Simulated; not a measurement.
# Os4Hg2Se6, PBE: a self-consistent calculation at fixed positions

Program: an electronic-structure code (development build), plane waves with its own PAW datasets. The cell is a known structure type with other elements put in, at an estimated volume. It was generated, and needn't be a real material.

## Input

Lengths are in Å, energies in eV and positions fractional. Keys for the starting density, mixing and convergence are left out.

```yaml
crystal:
  lattice:
    - [7.2459, 0.0, 0.0]
    - [0.0, 7.2459, 0.0]
    - [0.0, 0.0, 5.222133]
  atoms:
    - { symbol: Os, position: [0.0, 0.0, 0.0] }
    - { symbol: Os, position: [0.5, 0.0, 0.0] }
    - { symbol: Os, position: [0.0, 0.5, 0.0] }
    - { symbol: Os, position: [0.5, 0.5, 0.0] }
    - { symbol: Hg, position: [0.33333, 0.66667, 0.3507] }
    - { symbol: Hg, position: [0.66667, 0.33333, 0.6493] }
    - { symbol: Se, position: [0.8196, 0.1804, 0.2492] }
    - { symbol: Se, position: [0.8196, 0.6392, 0.2492] }
    - { symbol: Se, position: [0.3608, 0.1804, 0.2492] }
    - { symbol: Se, position: [0.1804, 0.8196, 0.7508] }
    - { symbol: Se, position: [0.6392, 0.8196, 0.7508] }
    - { symbol: Se, position: [0.1804, 0.3608, 0.7508] }
kpoints:
  mp_grid: { grid: [3, 3, 4], shift: [0.0, 0.0, 0.0] }
magnetization:
  spin_polarized: false
scf:
  occupations: { method: cold, width: 0.0384 }
  lower_state_search: "off"
hamiltonian:
  pseudopotentials: { kind: paw }
  xc: pbe
basis:
  ecutwfc: 420
```

## Result

- Free energy: -105963.7592 eV per cell, -8830.3133 eV per atom (its zero depends on the PAW datasets)
- Energy extrapolated to zero smearing: -105963.7598 eV per cell
- Valence electrons: 200
- k-points at the start of the run: 14
- Spin: not polarised

Electrons near each atom are the smooth valence density's integral over a sphere (radii in Å: Os 1.40, Hg 1.40, Se 1.40). The spheres may overlap, only waves up to 11 Å⁻¹ are summed, and the values aren't ionic charges.

| Atom | Electrons |
|---|---|
| Os 1 | 14.78 |
| Os 2 | 15.24 |
| Os 3 | 15.24 |
| Os 4 | 14.58 |
| Hg 5 | 18.66 |
| Hg 6 | 18.66 |
| Se 7 | 15.13 |
| Se 8 | 15.36 |
| Se 9 | 15.36 |
| Se 10 | 15.13 |
| Se 11 | 15.36 |
| Se 12 | 15.36 |

Long-wave Fourier components of the smooth valence density, as its integral over the cell times exp(-iG·r), in electrons:

| h k l | d, Å | Re | Im |
|---|---|---|---|
| 0 1 0 | 7.246 | -12.2 | 0.00 |
| 1 0 0 | 7.246 | -12.2 | 0.00 |
| 0 0 1 | 5.222 | 32.7 | 0.00 |
| 1 1 0 | 5.124 | 7.75 | 0.00 |
| 1 -1 0 | 5.124 | -11.0 | 0.00 |
| 0 1 1 | 4.237 | 4.07 | 0.00 |
| 0 1 -1 | 4.237 | 14.3 | 0.00 |
| 1 0 1 | 4.237 | 14.3 | 0.00 |
| 1 0 -1 | 4.237 | 4.07 | 0.00 |
| 1 1 1 | 3.657 | -17.0 | 0.00 |
| 1 1 -1 | 3.657 | -17.0 | 0.00 |
| 1 -1 1 | 3.657 | 3.14 | 0.00 |
| 1 -1 -1 | 3.657 | 13.5 | 0.00 |
| 0 2 0 | 3.623 | -6.50 | 0.00 |

This state isn't known to be the ground state.
